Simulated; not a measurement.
# H4Hf2, a composed functional: a self-consistent calculation at fixed positions

Program: an electronic-structure code (development build), plane waves with its own PAW datasets. The cell is a slab in vacuum. It was generated, and needn't be a real material.

## Input

Lengths are in Å, energies in eV and positions fractional. Keys for the starting density, mixing and convergence are left out.

```yaml
crystal:
  lattice:
    - [3.209624, 0.0, 0.0]
    - [-1.405504, 2.97714, 0.0]
    - [0.0, 0.0, 18.306105]
  atoms:
    - { symbol: H, position: [0.301662, 0.702233, 0.018581] }
    - { symbol: H, position: [0.723753, 0.359151, 0.168391] }
    - { symbol: H, position: [0.989579, 0.046459, 0.092791] }
    - { symbol: H, position: [0.351407, 0.600528, 0.23636] }
    - { symbol: Hf, position: [0.37419, 0.699196, 0.131156] }
    - { symbol: Hf, position: [0.761868, 0.301395, 0.277001] }
kpoints:
  mp_grid: { grid: [6, 6, 1], shift: [0.0, 0.0, 0.0] }
magnetization:
  spin_polarized: false
scf:
  occupations: { method: fermi_dirac }
  lower_state_search: "off"
hamiltonian:
  pseudopotentials: { kind: paw }
  xc: { exchange: { pbe: 0.41, slater: 0.59 }, correlation: lyp }
basis:
  ecutwfc: 420
```

## Result

- Free energy: -31092.1542 eV per cell, -5182.0257 eV per atom (its zero depends on the PAW datasets)
- Energy extrapolated to zero smearing: -31092.1019 eV per cell
- Valence electrons: 56
- k-points at the start of the run: 20
- Spin: not polarised

Electrons near each atom are the smooth valence density's integral over a sphere (radii in Å: H 0.66, Hf 1.40). The spheres may overlap, only waves up to 11 Å⁻¹ are summed, and the values aren't ionic charges.

| Atom | Electrons |
|---|---|
| H 1 | 0.55 |
| H 2 | 0.75 |
| H 3 | 0.68 |
| H 4 | 0.76 |
| Hf 5 | 24.12 |
| Hf 6 | 23.95 |

Long-wave Fourier components of the smooth valence density, as its integral over the cell times exp(-iG·r), in electrons:

| h k l | d, Å | Re | Im |
|---|---|---|---|
| 0 0 1 | 18.306 | 15.5 | -46.5 |
| 0 0 2 | 9.153 | -25.2 | -18.4 |
| 0 0 3 | 6.102 | -7.27 | 5.65 |
| 0 0 4 | 4.577 | -3.70 | -10.0 |
| 0 0 5 | 3.661 | -24.7 | 2.49 |
| 0 0 6 | 3.051 | -5.22 | 31.4 |
| 0 1 0 | 2.977 | -11.3 | 0.52 |
| 0 1 1 | 2.938 | -6.66 | 23.8 |
| 0 1 -1 | 2.938 | 1.35 | 4.15 |
| 1 0 0 | 2.902 | -10.6 | 4.21 |
| 1 0 1 | 2.867 | -0.38 | -3.66 |
| 1 0 -1 | 2.867 | -15.5 | -18.7 |
| 0 1 2 | 2.831 | 26.8 | 17.4 |
| 0 1 -2 | 2.831 | -14.4 | 10.6 |

This state isn't known to be the ground state.
